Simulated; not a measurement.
# N2BSr6Na2, PBE: a self-consistent calculation at fixed positions

Program: an electronic-structure code (development build), plane waves with its own PAW datasets. The system is an isolated atom, molecule or cluster in a periodic box.

## Input

Lengths are in Å, energies in eV and positions fractional. Keys for the starting density, mixing and convergence are left out.

```yaml
crystal:
  lattice:
    - [19.478821, 0.0, 0.0]
    - [0.0, 19.478821, 0.0]
    - [0.0, 0.0, 19.478821]
  atoms:
    - { symbol: "N", position: [0.5, 0.5, 0.5] }
    - { symbol: B, position: [0.434304144, 0.5, 0.5] }
    - { symbol: "N", position: [0.368608287, 0.5, 0.5] }
    - { symbol: Sr, position: [0.528155367, 0.593851223, 0.593851223] }
    - { symbol: Na, position: [0.62200659, 0.5, 0.5] }
    - { symbol: Sr, position: [0.528155367, 0.406148777, 0.593851223] }
    - { symbol: Sr, position: [0.528155367, 0.593851223, 0.406148777] }
    - { symbol: Sr, position: [0.528155367, 0.406148777, 0.406148777] }
    - { symbol: Na, position: [0.434304144, 0.687702447, 0.312297553] }
    - { symbol: Sr, position: [0.34045292, 0.593851223, 0.406148777] }
    - { symbol: Sr, position: [0.715857814, 0.406148777, 0.406148777] }
kpoints:
  mp_grid: { grid: [1, 1, 1], shift: [0.0, 0.0, 0.0] }
magnetization:
  spin_polarized: false
scf:
  occupations: { method: fermi_dirac, width: 0.0501 }
  lower_state_search: "off"
hamiltonian:
  pseudopotentials: { kind: paw }
  xc: pbe
total_charge: 1
basis:
  ecutwfc: 420
```

## Result

- Free energy: -25153.4189 eV per cell, -2286.6744 eV per atom (its zero depends on the PAW datasets)
- Energy extrapolated to zero smearing: -25153.3882 eV per cell
- Valence electrons: 90
- k-points at the start of the run: 1
- Spin: not polarised

Electrons near each atom are the smooth valence density's integral over a sphere (radii in Å: N 1.02, B 1.15, Sr 1.40, Na 1.40). The spheres may overlap, only waves up to 11 Å⁻¹ are summed, and the values aren't ionic charges.

| Atom | Electrons |
|---|---|
| N 1 | 5.21 |
| B 2 | 4.90 |
| N 3 | 4.99 |
| Sr 4 | 7.98 |
| Na 5 | 8.43 |
| Sr 6 | 7.98 |
| Sr 7 | 8.02 |
| Sr 8 | 8.00 |
| Na 9 | 8.30 |
| Sr 10 | 7.96 |
| Sr 11 | 7.94 |

Long-wave Fourier components of the smooth valence density, as its integral over the cell times exp(-iG·r), in electrons:

| h k l | d, Å | Re | Im |
|---|---|---|---|
| 0 0 1 | 19.479 | -73.3 | -18.7 |
| 0 1 0 | 19.479 | -73.3 | 8.08 |
| 1 0 0 | 19.479 | -70.8 | 5.85 |
| 0 1 1 | 13.774 | 69.4 | 8.63 |
| 0 1 -1 | 13.774 | 54.5 | -14.8 |
| 1 0 1 | 13.774 | 54.7 | 4.98 |
| 1 0 -1 | 13.774 | 59.7 | -18.0 |
| 1 1 0 | 13.774 | 69.7 | -15.5 |
| 1 -1 0 | 13.774 | 44.7 | 2.49 |
| 1 1 1 | 11.246 | -64.0 | -3.92 |
| 1 1 -1 | 11.246 | -50.0 | 24.4 |
| 1 -1 1 | 11.246 | -31.3 | 3.74 |
| 1 -1 -1 | 11.246 | -47.7 | 0.10 |
| 0 0 2 | 9.739 | 36.3 | 22.4 |

This state isn't known to be the ground state.
